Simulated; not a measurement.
# Lu4Co8, r2SCAN: a self-consistent calculation at fixed positions

Program: an electronic-structure code (development build), plane waves with its own PAW datasets. The cell is strained, with displaced atoms. It was generated, and needn't be a real material.

## Input

Lengths are in Å, energies in eV and positions fractional. Keys for the starting density, mixing and convergence are left out.

```yaml
crystal:
  lattice:
    - [-3.574973, -0.008898, 3.532346]
    - [3.617924, 0.030328, 3.575296]
    - [0.039225, 7.142185, 0.02143]
  atoms:
    - { symbol: Lu, position: [0.00253, 0.003689, 0.998236] }
    - { symbol: Lu, position: [0.503926, 0.498618, 0.504803] }
    - { symbol: Lu, position: [0.987337, 0.506482, 0.244713] }
    - { symbol: Lu, position: [0.500403, 0.005141, 0.756755] }
    - { symbol: Co, position: [0.012017, 0.244441, 0.618309] }
    - { symbol: Co, position: [0.496034, 0.750862, 0.125708] }
    - { symbol: Co, position: [0.245826, 0.499971, 0.87463] }
    - { symbol: Co, position: [0.754942, 0.995837, 0.36491] }
    - { symbol: Co, position: [0.253404, 0.996274, 0.378272] }
    - { symbol: Co, position: [0.751282, 0.499378, 0.875097] }
    - { symbol: Co, position: [0.988627, 0.747156, 0.632062] }
    - { symbol: Co, position: [0.508262, 0.245117, 0.12227] }
kpoints:
  mp_grid: { grid: [4, 4, 3], shift: [0.0, 0.0, 0.5] }
magnetization:
  spin_polarized: false
scf:
  occupations: { method: fermi_dirac }
  lower_state_search: "off"
hamiltonian:
  pseudopotentials: { kind: paw }
  xc: r2scan
basis:
  ecutwfc: 500
```

## Result

- Free energy: -100027.3299 eV per cell, -8335.6108 eV per atom (its zero depends on the PAW datasets)
- Energy extrapolated to zero smearing: -100027.0385 eV per cell
- Valence electrons: 236
- k-points at the start of the run: 26
- Spin: not polarised

Electrons near each atom are the smooth valence density's integral over a sphere (radii in Å: Lu 1.40, Co 1.39). The spheres may overlap, only waves up to 11 Å⁻¹ are summed, and the values aren't ionic charges.

| Atom | Electrons |
|---|---|
| Lu 1 | 23.00 |
| Lu 2 | 22.98 |
| Lu 3 | 22.99 |
| Lu 4 | 22.99 |
| Co 5 | 16.79 |
| Co 6 | 16.81 |
| Co 7 | 16.80 |
| Co 8 | 16.80 |
| Co 9 | 16.78 |
| Co 10 | 16.82 |
| Co 11 | 16.80 |
| Co 12 | 16.81 |

Long-wave Fourier components of the smooth valence density, as the integral over the cell of the density times exp(-iG·r), in electrons:

| h k l | d, Å | Re | Im |
|---|---|---|---|
| 0 0 1 | 7.142 | 2.44 | 0.66 |
| 0 1 0 | 5.086 | 0.81 | 0.20 |
| 1 0 0 | 5.025 | 0.55 | 2.30 |
| 0 1 1 | 4.166 | 1.60 | -1.88 |
| 0 1 -1 | 4.120 | -1.21 | 1.57 |
| 1 0 -1 | 4.117 | -3.25 | 0.15 |
| 1 0 1 | 4.103 | 2.02 | 0.95 |
| 1 -1 0 | 3.596 | 0.49 | -3.36 |
| 0 0 2 | 3.571 | -0.86 | -0.39 |
| 1 1 0 | 3.554 | -1.54 | -1.17 |
| 1 -1 -1 | 3.226 | -4.57 | -2.18 |
| 1 -1 1 | 3.198 | -4.15 | 3.12 |
| 1 1 1 | 3.189 | -1.65 | 0.17 |
| 1 1 -1 | 3.174 | 1.40 | 2.59 |

This state isn't known to be the ground state. Spin polarisation was switched off, and a magnetic state may lie much lower.
